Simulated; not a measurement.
# Cs2Y2Cd2In6, PBE: a self-consistent calculation at fixed positions

Program: an electronic-structure code (development build), plane waves with its own PAW datasets. The cell is a known structure type with other elements put in, then strained and with its atoms displaced. It was generated, and needn't be a real material.

## Input

Lengths are in Å, energies in eV and positions fractional. Keys for the starting density, mixing and convergence are left out.

```yaml
crystal:
  lattice:
    - [4.215192, 0.006915, -0.044817]
    - [2.094691, -7.886785, -0.114168]
    - [0.116985, -0.128353, -11.151458]
  atoms:
    - { symbol: Cs, position: [0.72531, 0.513082, 0.740758] }
    - { symbol: Cs, position: [0.290978, 0.487634, 0.250218] }
    - { symbol: "Y", position: [0.980679, 0.982951, 0.014089] }
    - { symbol: "Y", position: [0.963871, 0.030506, 0.498099] }
    - { symbol: Cd, position: [0.46101, 0.077972, 0.746805] }
    - { symbol: Cd, position: [0.542901, 0.932761, 0.244178] }
    - { symbol: In, position: [0.347558, 0.253115, 0.960311] }
    - { symbol: In, position: [0.597596, 0.750858, 0.465576] }
    - { symbol: In, position: [0.647049, 0.756773, 0.032897] }
    - { symbol: In, position: [0.354391, 0.261441, 0.534498] }
    - { symbol: In, position: [0.065386, 0.864008, 0.753972] }
    - { symbol: In, position: [0.989883, 0.121522, 0.248521] }
kpoints:
  mp_grid: { grid: [5, 3, 2], shift: [0.0, 0.0, 0.0] }
magnetization:
  spin_polarized: false
scf:
  occupations: { method: fermi_dirac }
  lower_state_search: "off"
hamiltonian:
  pseudopotentials: { kind: paw }
  xc: pbe
basis:
  ecutwfc: 420
```

## Result

- Free energy: -69131.3453 eV per cell, -5760.9454 eV per atom (its zero depends on the PAW datasets)
- Energy extrapolated to zero smearing: -69131.2050 eV per cell
- Valence electrons: 158
- k-points at the start of the run: 16
- Spin: not polarised

Electrons near each atom are the smooth valence density's integral over a sphere (radii in Å: Cs 1.40, Y 1.40, Cd 1.40, In 1.40). The spheres may overlap, only waves up to 11 Å⁻¹ are summed, and the values aren't ionic charges.

| Atom | Electrons |
|---|---|
| Cs 1 | 6.72 |
| Cs 2 | 6.71 |
| Y 3 | 9.10 |
| Y 4 | 9.03 |
| Cd 5 | 18.90 |
| Cd 6 | 19.00 |
| In 7 | 11.45 |
| In 8 | 11.43 |
| In 9 | 11.58 |
| In 10 | 11.56 |
| In 11 | 11.55 |
| In 12 | 11.72 |

Long-wave Fourier components of the smooth valence density, as its integral over the cell times exp(-iG·r), in electrons:

| h k l | d, Å | Re | Im |
|---|---|---|---|
| 0 0 1 | 11.147 | 0.15 | -0.52 |
| 0 1 0 | 7.889 | 53.6 | -1.16 |
| 0 1 1 | 6.511 | 10.5 | 0.85 |
| 0 1 -1 | 6.370 | -6.44 | 5.87 |
| 0 0 2 | 5.574 | -13.1 | -2.83 |
| 0 1 2 | 4.603 | -18.0 | -1.89 |
| 0 1 -2 | 4.503 | -18.8 | 2.17 |
| 1 0 0 | 4.075 | -25.2 | -2.49 |
| 1 1 0 | 4.068 | -28.0 | 0.00 |
| 0 2 0 | 3.944 | 3.29 | 0.05 |
| 1 1 1 | 3.854 | -15.0 | 2.75 |
| 1 0 1 | 3.846 | 11.8 | 0.13 |
| 1 0 -1 | 3.810 | -6.92 | 1.85 |
| 1 1 -1 | 3.789 | 9.28 | 3.12 |

This state isn't known to be the ground state.
